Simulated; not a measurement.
# Br6Pr2, r2SCAN: a self-consistent calculation at fixed positions

Program: an electronic-structure code (development build), plane waves with its own PAW datasets. The cell is a known structure type with other elements put in, at an estimated volume. It was generated, and needn't be a real material.

## Input

Lengths are in Å, energies in eV and positions fractional. Keys for the starting density, mixing and convergence are left out.

```yaml
crystal:
  lattice:
    - [3.45387076, 5.98227288, 0.0]
    - [-3.45387076, 5.98227288, 0.0]
    - [0.0, -3.98818192, 6.41289208]
  atoms:
    - { symbol: Br, position: [0.082, 0.4153, 0.246] }
    - { symbol: Br, position: [0.7487, 0.082, 0.246] }
    - { symbol: Br, position: [0.4153, 0.7487, 0.246] }
    - { symbol: Br, position: [0.918, 0.5847, 0.754] }
    - { symbol: Br, position: [0.2513, 0.918, 0.754] }
    - { symbol: Br, position: [0.5847, 0.2513, 0.754] }
    - { symbol: Pr, position: [0.3333, 0.3333, 0.9999] }
    - { symbol: Pr, position: [0.6667, 0.6667, 0.0001] }
kpoints:
  mp_grid: { grid: [3, 3, 3], shift: [0.0, 0.0, 0.5] }
magnetization:
  spin_polarized: false
scf:
  occupations: { method: fermi_dirac }
  lower_state_search: standard
hamiltonian:
  pseudopotentials: { kind: paw }
  xc: r2scan
basis:
  ecutwfc: 500
```

## Result

- Free energy: -30667.9998 eV per cell, -3833.5000 eV per atom (its zero depends on the PAW datasets)
- Energy extrapolated to zero smearing: -30667.6746 eV per cell
- Valence electrons: 68
- k-points at the start of the run: 6
- Spin: not polarised

Electrons near each atom are the smooth valence density's integral over a sphere (radii in Å: Br 1.40, Pr 1.40). The spheres may overlap, only waves up to 11 Å⁻¹ are summed, and the values aren't ionic charges.

| Atom | Electrons |
|---|---|
| Br 1 | 6.17 |
| Br 2 | 6.17 |
| Br 3 | 6.17 |
| Br 4 | 6.17 |
| Br 5 | 6.17 |
| Br 6 | 6.17 |
| Pr 7 | 10.45 |
| Pr 8 | 10.45 |

Long-wave Fourier components of the smooth valence density, as the integral over the cell of the density times exp(-iG·r), in electrons:

| h k l | d, Å | Re | Im |
|---|---|---|---|
| 0 0 1 | 6.413 | 21.6 | 0.00 |
| 1 1 -1 | 5.713 | -9.75 | 0.00 |
| 0 1 0 | 5.713 | -9.75 | 0.00 |
| 1 0 0 | 5.713 | -9.75 | 0.00 |
| 1 1 0 | 5.080 | -9.14 | 0.00 |
| 0 1 -1 | 5.080 | -9.14 | 0.00 |
| 1 0 -1 | 5.080 | -9.14 | 0.00 |
| 1 0 1 | 3.748 | -7.19 | 0.00 |
| 1 1 -2 | 3.748 | -7.19 | 0.00 |
| 0 1 1 | 3.748 | -7.19 | 0.00 |
| 1 2 -1 | 3.454 | 2.45 | 0.00 |
| 2 1 -1 | 3.454 | 2.45 | 0.00 |
| 1 -1 0 | 3.454 | 2.45 | 0.00 |
| 1 1 1 | 3.236 | -6.15 | 0.00 |

This state isn't known to be the ground state. Spin polarisation was switched off, and a magnetic state may lie much lower.
